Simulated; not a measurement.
# Na2MgC2O6Br, r2SCAN: a self-consistent calculation at fixed positions

Program: an electronic-structure code (development build), plane waves with its own PAW datasets. The cell is a crystal's, with a point defect. It was generated, and needn't be a real material.

## Input

Lengths are in Å, energies in eV and positions fractional. Keys for the starting density, mixing and convergence are left out.

```yaml
crystal:
  lattice:
    - [2.626199, 4.67814, 0.051705]
    - [-2.647277, 4.690309, -0.019613]
    - [0.085958, -3.102306, 5.952162]
  atoms:
    - { symbol: Na, position: [0.203888, 0.194103, 0.615229] }
    - { symbol: Na, position: [0.797897, 0.78847, 0.396362] }
    - { symbol: Mg, position: [0.994162, 0.010339, 0.988882] }
    - { symbol: C, position: [0.579007, 0.605642, 0.782167] }
    - { symbol: C, position: [0.413723, 0.410171, 0.23659] }
    - { symbol: O, position: [0.82463, 0.2676, 0.765967] }
    - { symbol: O, position: [0.648713, 0.813134, 0.759103] }
    - { symbol: O, position: [0.296925, 0.676099, 0.778382] }
    - { symbol: O, position: [0.187661, 0.706397, 0.229509] }
    - { symbol: O, position: [0.329045, 0.207141, 0.234737] }
    - { symbol: O, position: [0.687355, 0.35897, 0.230955] }
    - { symbol: Br, position: [0.104965, 0.413116, 0.049393] }
kpoints:
  mp_grid: { grid: [4, 4, 3], shift: [0.0, 0.5, 0.0] }
magnetization:
  spin_polarized: false
scf:
  occupations: { method: fermi_dirac }
  lower_state_search: "off"
hamiltonian:
  pseudopotentials: { kind: paw }
  xc: r2scan
total_charge: -1
basis:
  ecutwfc: 500
```

## Result

- Free energy: -11590.4750 eV per cell, -965.8729 eV per atom (its zero depends on the PAW datasets)
- Energy extrapolated to zero smearing: -11590.4690 eV per cell
- Valence electrons: 80
- k-points at the start of the run: 24
- Spin: not polarised

Electrons near each atom are the smooth valence density's integral over a sphere (radii in Å: Na 1.40, Mg 1.40, C 1.06, O 0.95, Br 1.40). The spheres may overlap, only waves up to 11 Å⁻¹ are summed, and the values aren't ionic charges.

| Atom | Electrons |
|---|---|
| Na 1 | 8.31 |
| Na 2 | 8.28 |
| Mg 3 | 9.23 |
| C 4 | 4.59 |
| C 5 | 5.65 |
| O 6 | 5.75 |
| O 7 | 5.80 |
| O 8 | 5.89 |
| O 9 | 6.06 |
| O 10 | 6.13 |
| O 11 | 5.89 |
| Br 12 | 8.89 |

Long-wave Fourier components of the smooth valence density, as its integral over the cell times exp(-iG·r), in electrons:

| h k l | d, Å | Re | Im |
|---|---|---|---|
| 0 0 1 | 5.961 | 6.40 | -0.59 |
| 1 1 -1 | 4.524 | -1.44 | -1.62 |
| 1 0 0 | 4.470 | 6.29 | -3.24 |
| 0 1 0 | 4.437 | -0.47 | -2.34 |
| 1 1 0 | 4.161 | 2.07 | -0.84 |
| 0 1 -1 | 4.127 | 2.61 | -7.69 |
| 1 0 -1 | 4.037 | 9.42 | -2.91 |
| 1 0 1 | 3.245 | 3.85 | -2.24 |
| 1 1 -2 | 3.223 | -1.34 | -2.78 |
| 0 1 1 | 3.176 | -1.79 | 2.18 |
| 0 0 2 | 2.981 | -18.0 | -0.32 |
| 1 1 1 | 2.852 | 27.3 | 1.45 |
| 0 1 -2 | 2.852 | 26.9 | -2.16 |
| 1 0 -2 | 2.784 | 29.7 | 0.80 |

This state isn't known to be the ground state.
